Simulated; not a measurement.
# Cu2C4Rb2, a composed functional: a self-consistent calculation at fixed positions

Program: an electronic-structure code (development build), plane waves with its own PAW datasets. The cell is strained, with displaced atoms. It was generated, and needn't be a real material.

## Input

Lengths are in Å, energies in eV and positions fractional. Keys for the starting density, mixing and convergence are left out.

```yaml
crystal:
  lattice:
    - [4.743639, 0.073121, 0.001691]
    - [0.073121, 4.837295, 0.024792]
    - [0.002844, 0.041694, 8.528462]
  atoms:
    - { symbol: Cu, position: [0.498205, 0.500758, 0.99852] }
    - { symbol: Cu, position: [0.501161, 0.496708, 0.499748] }
    - { symbol: C, position: [0.120184, 0.501177, 0.499143] }
    - { symbol: C, position: [0.502912, 0.123542, 0.998565] }
    - { symbol: C, position: [0.876182, 0.499273, 0.50159] }
    - { symbol: C, position: [0.50206, 0.880674, 0.000978] }
    - { symbol: Rb, position: [0.000335, 0.997808, 0.249014] }
    - { symbol: Rb, position: [0.997534, 0.000238, 0.748906] }
kpoints:
  mp_grid: { grid: [4, 4, 2], shift: [0.0, 0.5, 0.5] }
magnetization:
  spin_polarized: false
scf:
  occupations: { method: fermi_dirac, width: 0.0733 }
  lower_state_search: "off"
hamiltonian:
  pseudopotentials: { kind: paw }
  xc: { exchange: slater, correlation: pbe }
basis:
  ecutwfc: 420
```

## Result

- Free energy: -20250.1910 eV per cell, -2531.2739 eV per atom (its zero depends on the PAW datasets)
- Energy extrapolated to zero smearing: -20250.1910 eV per cell
- Valence electrons: 72
- k-points at the start of the run: 16
- Spin: not polarised

Electrons near each atom are the smooth valence density's integral over a sphere (radii in Å: Cu 1.40, C 1.06, Rb 1.40). The spheres may overlap, only waves up to 11 Å⁻¹ are summed, and the values aren't ionic charges.

| Atom | Electrons |
|---|---|
| Cu 1 | 19.00 |
| Cu 2 | 19.14 |
| C 3 | 4.58 |
| C 4 | 4.50 |
| C 5 | 4.61 |
| C 6 | 4.49 |
| Rb 7 | 7.41 |
| Rb 8 | 7.41 |

Long-wave Fourier components of the smooth valence density, as its integral over the cell times exp(-iG·r), in electrons:

| h k l | d, Å | Re | Im |
|---|---|---|---|
| 0 0 1 | 8.528 | -0.01 | 0.17 |
| 0 1 0 | 4.835 | -23.0 | -0.25 |
| 1 0 0 | 4.742 | -23.0 | 0.18 |
| 0 0 2 | 4.264 | 33.7 | 0.19 |
| 0 1 1 | 4.224 | 10.9 | 0.21 |
| 0 1 -1 | 4.188 | 10.6 | 0.48 |
| 1 0 1 | 4.145 | -10.8 | -0.38 |
| 1 0 -1 | 4.144 | -10.5 | -0.13 |
| 1 1 0 | 3.438 | 32.7 | 0.49 |
| 1 -1 0 | 3.335 | 32.2 | -0.22 |
| 0 1 2 | 3.214 | -40.3 | -0.74 |
| 1 1 1 | 3.197 | -0.02 | 0.14 |
| 0 1 -2 | 3.182 | -40.2 | 0.07 |
| 1 1 -1 | 3.181 | 0.00 | -0.06 |

This state isn't known to be the ground state.
